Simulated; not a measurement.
# Cu6Sn2, r2SCAN: a self-consistent calculation at fixed positions

Program: an electronic-structure code (development build), plane waves with its own PAW datasets. The cell is strained, with displaced atoms. It was generated, and needn't be a real material.

## Input

Lengths are in Å, energies in eV and positions fractional. Keys for the starting density, mixing and convergence are left out.

```yaml
crystal:
  lattice:
    - [5.486502, 0.04576, -0.044729]
    - [0.036008, 4.257071, 0.191932]
    - [-0.038619, 0.210592, 4.69878]
  atoms:
    - { symbol: Cu, position: [0.997642, 0.508692, 0.653505] }
    - { symbol: Cu, position: [0.509854, 0.989147, 0.341232] }
    - { symbol: Sn, position: [0.990561, 0.978735, 0.33062] }
    - { symbol: Sn, position: [0.51499, 0.4822, 0.659616] }
    - { symbol: Cu, position: [0.246101, 0.997079, 0.841582] }
    - { symbol: Cu, position: [0.75509, 0.004789, 0.827368] }
    - { symbol: Cu, position: [0.768082, 0.503813, 0.156645] }
    - { symbol: Cu, position: [0.252046, 0.495006, 0.181701] }
kpoints:
  mp_grid: { grid: [4, 4, 4], shift: [0.5, 0.5, 0.0] }
magnetization:
  spin_polarized: false
scf:
  occupations: { method: fermi_dirac }
  lower_state_search: "off"
hamiltonian:
  pseudopotentials: { kind: paw }
  xc: r2scan
basis:
  ecutwfc: 500
```

## Result

- Free energy: -51863.8754 eV per cell, -6482.9844 eV per atom (its zero depends on the PAW datasets)
- Energy extrapolated to zero smearing: -51863.8442 eV per cell
- Valence electrons: 142
- k-points at the start of the run: 32
- Spin: not polarised

Electrons near each atom are the smooth valence density's integral over a sphere (radii in Å: Cu 1.40, Sn 1.40). The spheres may overlap, only waves up to 11 Å⁻¹ are summed, and the values aren't ionic charges.

| Atom | Electrons |
|---|---|
| Cu 1 | 18.87 |
| Cu 2 | 18.77 |
| Sn 3 | 12.64 |
| Sn 4 | 12.54 |
| Cu 5 | 18.69 |
| Cu 6 | 18.85 |
| Cu 7 | 18.83 |
| Cu 8 | 18.72 |

Long-wave Fourier components of the smooth valence density, as its integral over the cell times exp(-iG·r), in electrons:

| h k l | d, Å | Re | Im |
|---|---|---|---|
| 1 0 0 | 5.485 | 2.79 | 2.99 |
| 0 0 1 | 4.684 | 3.55 | -0.97 |
| 0 1 0 | 4.244 | -0.04 | 1.94 |
| 1 0 -1 | 3.593 | 3.01 | -9.95 |
| 1 0 1 | 3.532 | -0.25 | 8.97 |
| 1 1 0 | 3.386 | -13.7 | 2.53 |
| 1 -1 0 | 3.328 | -13.4 | -1.51 |
| 0 1 1 | 3.296 | 3.63 | 11.3 |
| 0 1 -1 | 3.013 | -0.49 | -13.6 |
| 1 1 1 | 2.827 | 8.70 | -0.75 |
| 1 -1 -1 | 2.823 | 3.82 | -2.74 |
| 2 0 0 | 2.743 | -12.8 | 1.89 |
| 1 1 -1 | 2.668 | 6.34 | -7.14 |
| 1 -1 1 | 2.615 | 11.0 | -1.87 |

This state isn't known to be the ground state.
